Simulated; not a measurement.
# SrSb2O6N, PBE: a self-consistent calculation at fixed positions

Program: an electronic-structure code (development build), plane waves with its own PAW datasets. The cell is a crystal's, with a point defect. It was generated, and needn't be a real material.

## Input

Lengths are in Å, energies in eV and positions fractional. Keys for the starting density, mixing and convergence are left out.

```yaml
crystal:
  lattice:
    - [2.775408, 4.795282, 0.022558]
    - [-2.768044, 4.79103, 0.023441]
    - [-0.000899, 0.027028, 5.660643]
  atoms:
    - { symbol: Sr, position: [0.995248, 0.005269, 0.01907] }
    - { symbol: Sb, position: [0.336951, 0.348709, 0.484637] }
    - { symbol: Sb, position: [0.706742, 0.65041, 0.474251] }
    - { symbol: O, position: [0.411576, 0.58986, 0.307054] }
    - { symbol: O, position: [0.989799, 0.35311, 0.299555] }
    - { symbol: O, position: [0.591278, 0.015572, 0.301383] }
    - { symbol: O, position: [0.014099, 0.632377, 0.661999] }
    - { symbol: O, position: [0.636348, 0.368217, 0.707039] }
    - { symbol: O, position: [0.34072, 0.016242, 0.679873] }
    - { symbol: "N", position: [0.621398, 0.661149, 0.948462] }
kpoints:
  mp_grid: { grid: [4, 4, 3], shift: [0.0, 0.0, 0.5] }
magnetization:
  spin_polarized: false
scf:
  occupations: { method: fermi_dirac }
  lower_state_search: "off"
hamiltonian:
  pseudopotentials: { kind: paw }
  xc: pbe
basis:
  ecutwfc: 420
```

## Result

- Free energy: -20294.8225 eV per cell, -2029.4822 eV per atom (its zero depends on the PAW datasets)
- Energy extrapolated to zero smearing: -20294.7225 eV per cell
- Valence electrons: 81
- k-points at the start of the run: 26
- Spin: not polarised

Electrons near each atom are the smooth valence density's integral over a sphere (radii in Å: Sr 1.40, Sb 1.40, O 0.95, N 1.02). The spheres may overlap, only waves up to 11 Å⁻¹ are summed, and the values aren't ionic charges.

| Atom | Electrons |
|---|---|
| Sr 1 | 7.94 |
| Sb 2 | 13.81 |
| Sb 3 | 13.61 |
| O 4 | 5.77 |
| O 5 | 5.73 |
| O 6 | 5.72 |
| O 7 | 5.73 |
| O 8 | 5.56 |
| O 9 | 5.52 |
| N 10 | 4.21 |

Long-wave Fourier components of the smooth valence density, as its integral over the cell times exp(-iG·r), in electrons:

| h k l | d, Å | Re | Im |
|---|---|---|---|
| 0 0 1 | 5.660 | -24.9 | -3.23 |
| 1 0 0 | 4.802 | -10.0 | 3.80 |
| 0 1 0 | 4.796 | -13.1 | 0.84 |
| 1 1 0 | 4.793 | -8.72 | -3.97 |
| 1 1 1 | 3.675 | 16.8 | -3.62 |
| 1 0 1 | 3.670 | 12.4 | 3.97 |
| 0 1 1 | 3.668 | 15.2 | 3.38 |
| 1 0 -1 | 3.654 | 10.5 | 1.33 |
| 0 1 -1 | 3.650 | 18.0 | 1.95 |
| 1 1 -1 | 3.641 | 16.8 | -6.48 |
| 0 0 2 | 2.830 | 4.35 | 3.65 |
| 1 -1 0 | 2.772 | 12.5 | -3.03 |
| 2 1 0 | 2.770 | 11.5 | -1.74 |
| 1 2 0 | 2.767 | 8.54 | -2.12 |

This state isn't known to be the ground state.
